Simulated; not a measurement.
# Au4Ba2P8, PBE: a self-consistent calculation at fixed positions

Program: an electronic-structure code (development build), plane waves with its own PAW datasets. The cell is strained, with displaced atoms. It was generated, and needn't be a real material.

## Input

Lengths are in Å, energies in eV and positions fractional. Keys for the starting density, mixing and convergence are left out.

```yaml
crystal:
  lattice:
    - [-3.303335, 4.469451, 0.053874]
    - [3.083272, -0.029023, 11.130276]
    - [3.227332, 4.41359, -0.054761]
  atoms:
    - { symbol: Au, position: [0.268513, 0.57053, 0.975219] }
    - { symbol: Au, position: [0.965132, 0.932784, 0.285091] }
    - { symbol: Au, position: [0.711363, 0.432296, 0.026606] }
    - { symbol: Au, position: [0.029639, 0.093045, 0.681191] }
    - { symbol: Ba, position: [0.107367, 0.252041, 0.147682] }
    - { symbol: Ba, position: [0.875907, 0.751908, 0.891981] }
    - { symbol: P, position: [0.108309, 0.581919, 0.389555] }
    - { symbol: P, position: [0.51461, 0.580701, 0.501572] }
    - { symbol: P, position: [0.503022, 0.900001, 0.450318] }
    - { symbol: P, position: [0.433205, 0.899273, 0.090967] }
    - { symbol: P, position: [0.859253, 0.395563, 0.582288] }
    - { symbol: P, position: [0.505325, 0.403996, 0.474954] }
    - { symbol: P, position: [0.490764, 0.094564, 0.525621] }
    - { symbol: P, position: [0.58713, 0.086814, 0.873613] }
kpoints:
  mp_grid: { grid: [4, 2, 4], shift: [0.5, 0.0, 0.5] }
magnetization:
  spin_polarized: false
scf:
  occupations: { method: fermi_dirac }
  lower_state_search: "off"
hamiltonian:
  pseudopotentials: { kind: paw }
  xc: pbe
basis:
  ecutwfc: 420
```

## Result

- Free energy: -70547.4980 eV per cell, -5039.1070 eV per atom (its zero depends on the PAW datasets)
- Energy extrapolated to zero smearing: -70547.4848 eV per cell
- Valence electrons: 136
- k-points at the start of the run: 16
- Spin: not polarised

Electrons near each atom are the smooth valence density's integral over a sphere (radii in Å: Au 1.40, Ba 1.40, P 1.39). The spheres may overlap, only waves up to 11 Å⁻¹ are summed, and the values aren't ionic charges.

| Atom | Electrons |
|---|---|
| Au 1 | 18.02 |
| Au 2 | 17.86 |
| Au 3 | 17.96 |
| Au 4 | 17.96 |
| Ba 5 | 7.35 |
| Ba 6 | 7.33 |
| P 7 | 4.74 |
| P 8 | 4.68 |
| P 9 | 4.74 |
| P 10 | 4.77 |
| P 11 | 4.70 |
| P 12 | 4.98 |
| P 13 | 4.73 |
| P 14 | 4.89 |

Long-wave Fourier components of the smooth valence density, as its integral over the cell times exp(-iG·r), in electrons:

| h k l | d, Å | Re | Im |
|---|---|---|---|
| 0 1 0 | 11.180 | -1.54 | -2.77 |
| 0 2 0 | 5.590 | 36.0 | -1.82 |
| 1 0 0 | 5.191 | 20.0 | 1.90 |
| 1 -1 0 | 5.130 | 17.4 | 2.82 |
| 0 0 1 | 5.111 | 16.0 | -3.38 |
| 0 1 1 | 5.051 | -19.3 | 4.31 |
| 1 0 1 | 4.441 | -3.64 | -1.33 |
| 1 1 0 | 4.376 | 28.2 | -1.26 |
| 0 1 -1 | 4.329 | -34.4 | 5.12 |
| 1 -2 0 | 4.268 | 27.1 | 5.47 |
| 0 2 1 | 4.222 | 30.8 | -0.95 |
| 1 -1 1 | 4.128 | -16.6 | -3.70 |
| 1 1 1 | 4.126 | 11.1 | 2.75 |
| 0 3 0 | 3.727 | -6.56 | -0.12 |

This state isn't known to be the ground state.
